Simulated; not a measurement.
# O3PbTi, r2SCAN with spin-orbit coupling: a self-consistent calculation at fixed positions

Program: an electronic-structure code (development build), plane waves with its own PAW datasets. The cell is strained, with displaced atoms. It was generated, and needn't be a real material.

## Input

Lengths are in Å, energies in eV and positions fractional. Keys for the starting density, mixing and convergence are left out.

```yaml
crystal:
  lattice:
    - [3.97519059, 0.03912758, 0.02317015]
    - [0.03912758, 3.99919287, -0.06971096]
    - [0.02454057, -0.07383409, 4.21649066]
  atoms:
    - { symbol: O, position: [0.45987864, 0.0063174, 0.59040602] }
    - { symbol: O, position: [0.9790981, 0.49794372, 0.59203332] }
    - { symbol: O, position: [0.50107948, 0.4786096, 0.11945845] }
    - { symbol: Pb, position: [0.00277308, 0.00702006, 0.99005722] }
    - { symbol: Ti, position: [0.489645, 0.50269023, 0.51265636], spin: 1, spin_axis: [0.00582, -0.01751, 0.99983] }
kpoints:
  mp_grid: { grid: [5, 5, 4], shift: [0.5, 0.5, 0.5] }
magnetization:
  noncollinear: true
  spin_orbit: true
scf:
  occupations: { method: fermi_dirac }
hamiltonian:
  pseudopotentials: { kind: paw_fr }
  xc: r2scan
basis:
  ecutwfc: 500
```

## Result

- Free energy: -16101.0027 eV per cell, -3220.2005 eV per atom (its zero depends on the PAW datasets)
- Energy extrapolated to zero smearing: -16101.0027 eV per cell
- Valence electrons: 44
- k-points at the start of the run: 100
- Spin: spinor wavefunctions, with every site's spin moment under 0.01 μB

Electrons near each atom are the smooth valence density's integral over a sphere (radii in Å: O 0.95, Pb 1.40, Ti 1.40). The spheres may overlap, only waves up to 11 Å⁻¹ are summed, and the values aren't ionic charges.

| Atom | Electrons |
|---|---|
| O 1 | 5.70 |
| O 2 | 5.70 |
| O 3 | 5.79 |
| Pb 4 | 11.78 |
| Ti 5 | 12.15 |

Long-wave Fourier components of the smooth valence density, as the integral over the cell of the density times exp(-iG·r), in electrons:

| h k l | d, Å | Re | Im |
|---|---|---|---|
| 0 0 1 | 4.214 | -4.16 | 3.38 |
| 0 1 0 | 3.997 | -4.29 | -1.23 |
| 1 0 0 | 3.974 | -4.19 | -1.28 |
| 0 1 -1 | 2.952 | 11.4 | -3.55 |
| 1 0 1 | 2.909 | 11.2 | 3.82 |
| 1 0 -1 | 2.874 | 10.4 | -2.18 |
| 0 1 1 | 2.850 | 10.4 | 2.15 |
| 1 1 0 | 2.847 | 9.59 | -1.09 |
| 1 -1 0 | 2.791 | 9.47 | -1.63 |
| 1 1 -1 | 2.377 | 7.67 | 6.66 |
| 1 -1 1 | 2.363 | 9.05 | -5.16 |
| 1 1 1 | 2.341 | 9.59 | -4.87 |
| 1 -1 -1 | 2.292 | 7.86 | 6.09 |
| 0 0 2 | 2.107 | 12.5 | -9.47 |

This state isn't known to be the ground state.
